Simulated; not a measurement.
# Sc2In2Ag4, HSE06: a self-consistent calculation at fixed positions

Program: an electronic-structure code (development build), plane waves with its own PAW datasets. The cell is strained, with displaced atoms. It was generated, and needn't be a real material.

## Input

Lengths are in Å, energies in eV and positions fractional. Keys for the starting density, mixing and convergence are left out.

```yaml
crystal:
  lattice:
    - [-6.828001, 3.466922, 3.336308]
    - [3.574683, 0.226115, 3.431559]
    - [3.569673, 3.547141, 0.231125]
  atoms:
    - { symbol: Sc, position: [0.266221, 0.697984, 0.81014] }
    - { symbol: Sc, position: [0.759976, 0.247809, 0.327442] }
    - { symbol: In, position: [0.006065, 0.960081, 0.040565] }
    - { symbol: In, position: [0.510146, 0.50017, 0.515521] }
    - { symbol: Ag, position: [0.122644, 0.404274, 0.387292] }
    - { symbol: Ag, position: [0.617905, 0.83695, 0.927151] }
    - { symbol: Ag, position: [0.38831, 0.142217, 0.098174] }
    - { symbol: Ag, position: [0.872115, 0.615033, 0.659545] }
kpoints:
  mp_grid: { grid: [1, 3, 3], shift: [0, 0, 0] }
magnetization:
  spin_polarized: false
scf:
  occupations: { method: cold, width: 0.0122 }
hamiltonian:
  pseudopotentials: { kind: paw }
  xc: hse06
basis:
  ecutwfc: 420
```

## Result

The hybrid ran on the mesh above. Its free energy and density were then corrected to a 3×5×5 mesh, by adding the change that a PBE run showed between the two meshes.

- Free energy: -45852.3506 eV per cell, -5731.5438 eV per atom (its zero depends on the PAW datasets)
- Valence electrons: 124
- k-points at the start of the run: 5
- Spin: not polarised

Electrons near each atom are the smooth valence density's integral over a sphere (radii in Å: Sc 1.40, In 1.40, Ag 1.40). The spheres may overlap, only waves up to 11 Å⁻¹ are summed, and the values aren't ionic charges.

| Atom | Electrons |
|---|---|
| Sc 1 | 9.36 |
| Sc 2 | 9.37 |
| In 3 | 11.51 |
| In 4 | 11.53 |
| Ag 5 | 18.18 |
| Ag 6 | 18.20 |
| Ag 7 | 18.18 |
| Ag 8 | 18.13 |

Long-wave Fourier components of the smooth valence density, as the integral over the cell of the density times exp(-iG·r), in electrons:

| h k l | d, Å | Re | Im |
|---|---|---|---|
| 1 0 0 | 7.919 | -1.97 | 1.28 |
| 1 -1 -1 | 4.326 | 2.10 | -4.72 |
| 0 1 1 | 4.205 | 8.17 | 2.67 |
| 0 0 1 | 4.090 | 5.24 | -0.27 |
| 0 1 0 | 3.996 | -9.09 | 4.46 |
| 2 0 0 | 3.959 | 7.21 | 0.48 |
| 1 -1 0 | 3.852 | 3.30 | -0.02 |
| 1 0 -1 | 3.839 | -2.87 | -3.06 |
| 2 -1 -1 | 3.488 | -23.8 | -5.52 |
| 1 0 1 | 3.458 | -26.1 | -4.44 |
| 1 1 0 | 3.338 | -23.7 | 2.38 |
| 1 1 1 | 3.305 | -1.85 | -1.36 |
| 2 -1 0 | 3.100 | -1.09 | 1.15 |
| 2 0 -1 | 3.046 | 9.93 | 4.97 |

This state isn't known to be the ground state.
